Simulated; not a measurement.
# Co2B8Os6, a composed functional: a self-consistent calculation at fixed positions

Program: an electronic-structure code (development build), plane waves with its own PAW datasets. The cell is a known structure type with other elements put in, at an estimated volume. It was generated, and needn't be a real material.

## Input

Lengths are in Å, energies in eV and positions fractional. Keys for the starting density, mixing and convergence are left out.

```yaml
crystal:
  lattice:
    - [2.87759, 0.0, 0.0]
    - [1.438795, -5.857825, 0.0]
    - [0.0, 0.0, -9.640046]
  atoms:
    - { symbol: Co, position: [0.5, 0.0, 0.0] }
    - { symbol: Co, position: [0.5, 0.0, 0.5] }
    - { symbol: B, position: [0.156, 0.688, 0.891] }
    - { symbol: B, position: [0.844, 0.312, 0.391] }
    - { symbol: B, position: [0.844, 0.312, 0.109] }
    - { symbol: B, position: [0.156, 0.688, 0.609] }
    - { symbol: B, position: [0.377, 0.246, 0.75] }
    - { symbol: B, position: [0.623, 0.754, 0.25] }
    - { symbol: Os, position: [0.0149, 0.9702, 0.75] }
    - { symbol: Os, position: [0.9851, 0.0298, 0.25] }
    - { symbol: B, position: [0.655, 0.69, 0.75] }
    - { symbol: B, position: [0.345, 0.31, 0.25] }
    - { symbol: Os, position: [0.2002, 0.5996, 0.3927] }
    - { symbol: Os, position: [0.7998, 0.4004, 0.8927] }
    - { symbol: Os, position: [0.7998, 0.4004, 0.6073] }
    - { symbol: Os, position: [0.2002, 0.5996, 0.1073] }
kpoints:
  mp_grid: { grid: [6, 3, 2], shift: [0.0, 0.5, 0.0] }
magnetization:
  spin_polarized: false
scf:
  occupations: { method: cold, width: 0.0481 }
  lower_state_search: "off"
hamiltonian:
  pseudopotentials: { kind: paw }
  xc:
    exchange: { pbe: { weight: 1.0, kappa: 0.585, mu: 0.1172 } }
    correlation: pbe
basis:
  ecutwfc: 420
```

## Result

- Free energy: -78720.5807 eV per cell, -4920.0363 eV per atom (its zero depends on the PAW datasets)
- Energy extrapolated to zero smearing: -78720.5802 eV per cell
- Valence electrons: 154
- k-points at the start of the run: 20
- Spin: not polarised

Electrons near each atom are the smooth valence density's integral over a sphere (radii in Å: Co 1.39, B 1.15, Os 1.40). The spheres may overlap, only waves up to 11 Å⁻¹ are summed, and the values aren't ionic charges.

| Atom | Electrons |
|---|---|
| Co 1 | 16.47 |
| Co 2 | 16.47 |
| B 3 | 3.23 |
| B 4 | 3.23 |
| B 5 | 3.23 |
| B 6 | 3.23 |
| B 7 | 3.42 |
| B 8 | 3.42 |
| Os 9 | 15.39 |
| Os 10 | 15.39 |
| B 11 | 3.38 |
| B 12 | 3.38 |
| Os 13 | 15.41 |
| Os 14 | 15.41 |
| Os 15 | 15.41 |
| Os 16 | 15.41 |

Long-wave Fourier components of the smooth valence density, as its integral over the cell times exp(-iG·r), in electrons:

| h k l | d, Å | Re | Im |
|---|---|---|---|
| 0 1 0 | 5.858 | 8.37 | 0.00 |
| 0 1 1 | 5.006 | 9.04 | 0.00 |
| 0 1 -1 | 5.006 | -9.04 | 0.00 |
| 0 0 2 | 4.820 | 8.78 | 0.00 |
| 0 1 2 | 3.722 | -0.77 | 0.00 |
| 0 1 -2 | 3.722 | -0.77 | 0.00 |
| 0 2 0 | 2.929 | 44.3 | 0.00 |
| 0 1 3 | 2.817 | 16.8 | 0.00 |
| 0 1 -3 | 2.817 | -16.8 | 0.00 |
| 0 2 1 | 2.802 | -22.2 | 0.00 |
| 0 2 -1 | 2.802 | 22.2 | 0.00 |
| 1 0 0 | 2.795 | 2.38 | 0.00 |
| 1 1 0 | 2.795 | 2.38 | 0.00 |
| 1 0 1 | 2.684 | -15.4 | 0.00 |

This state isn't known to be the ground state.
